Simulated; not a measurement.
# Sm2B4, PBE +U: a self-consistent calculation at fixed positions

Program: an electronic-structure code (development build), plane waves with its own PAW datasets. The cell matches entry 1510834 of the Crystallography Open Database, at 0.995 times its volume per atom.

## Input

Lengths are in Å, energies in eV and positions fractional. Keys for the starting density, mixing and convergence are left out.

```yaml
crystal:
  lattice:
    - [1.65208652, 2.86149371, 0.0]
    - [-1.65208652, 2.86149371, 4.01192491]
    - [3.30417304, 0.0, 4.01192491]
  atoms:
    - { symbol: Sm, position: [0.0, 0.0, 0.0] }
    - { symbol: Sm, position: [0.5, 0.5, 0.5] }
    - { symbol: B, position: [0.25, 0.4167, 0.0833] }
    - { symbol: B, position: [0.75, 0.9167, 0.5833] }
    - { symbol: B, position: [0.24995, 0.08335, 0.41665] }
    - { symbol: B, position: [0.74995, 0.58335, 0.91665] }
kpoints:
  mp_grid: { grid: [6, 4, 4], shift: [0.5, 0.5, 0.5] }
magnetization:
  spin_polarized: true
scf:
  occupations: { method: cold, width: 0.0873 }
hamiltonian:
  pseudopotentials: { kind: paw }
  xc: pbe
  hubbard:
    projectors: all-electron-ortho-atomic
    sites: [{ species: Sm, l: f, u_eff: 2.07 }]
basis:
  ecutwfc: 420
```

## Result

- Free energy: -17112.8743 eV per cell, -2852.1457 eV per atom (its zero depends on the PAW datasets)
- Energy extrapolated to zero smearing: -17112.8741 eV per cell
- Valence electrons: 44
- k-points at the start of the run: 48
- Spin: collinear
- Total spin moment of the cell: about 11.5 μB

Electrons near each atom are the smooth valence density's integral over a sphere (radii in Å: Sm 1.40, B 1.15). The spheres may overlap, only waves up to 11 Å⁻¹ are summed, and the values aren't ionic charges. The spin moments are the program's own, from other spheres that don't overlap.

| Atom | Electrons | Spin moment, μB |
|---|---|---|
| Sm 1 | 13.93 | 5.33 |
| Sm 2 | 13.93 | 5.33 |
| B 3 | 2.92 | 0.00 |
| B 4 | 2.92 | 0.00 |
| B 5 | 2.92 | 0.00 |
| B 6 | 2.92 | 0.00 |

Long-wave Fourier components of the smooth valence density, as its integral over the cell times exp(-iG·r), in electrons:

| h k l | d, Å | Re | Im |
|---|---|---|---|
| 0 1 1 | 4.012 | 14.0 | 0.00 |
| 0 1 -1 | 2.861 | 13.9 | 0.00 |
| 1 0 1 | 2.861 | 13.9 | 0.00 |
| 1 1 0 | 2.861 | 13.9 | 0.00 |
| 0 0 2 | 2.330 | 14.6 | 0.00 |
| 1 -1 0 | 2.330 | 14.6 | 0.00 |
| 0 2 0 | 2.330 | 14.6 | 0.00 |
| 1 1 2 | 2.330 | 14.6 | 0.00 |
| 1 0 -1 | 2.330 | 14.6 | 0.00 |
| 1 2 1 | 2.330 | 14.6 | 0.00 |
| 0 2 2 | 2.006 | 12.0 | 0.00 |
| 1 -1 2 | 1.652 | 7.08 | 0.00 |
| 1 2 -1 | 1.652 | 7.08 | 0.00 |
| 2 1 1 | 1.652 | 7.08 | 0.00 |

This state isn't known to be the ground state. An open f shell has many self-consistent states, and a run often ends in a higher one.
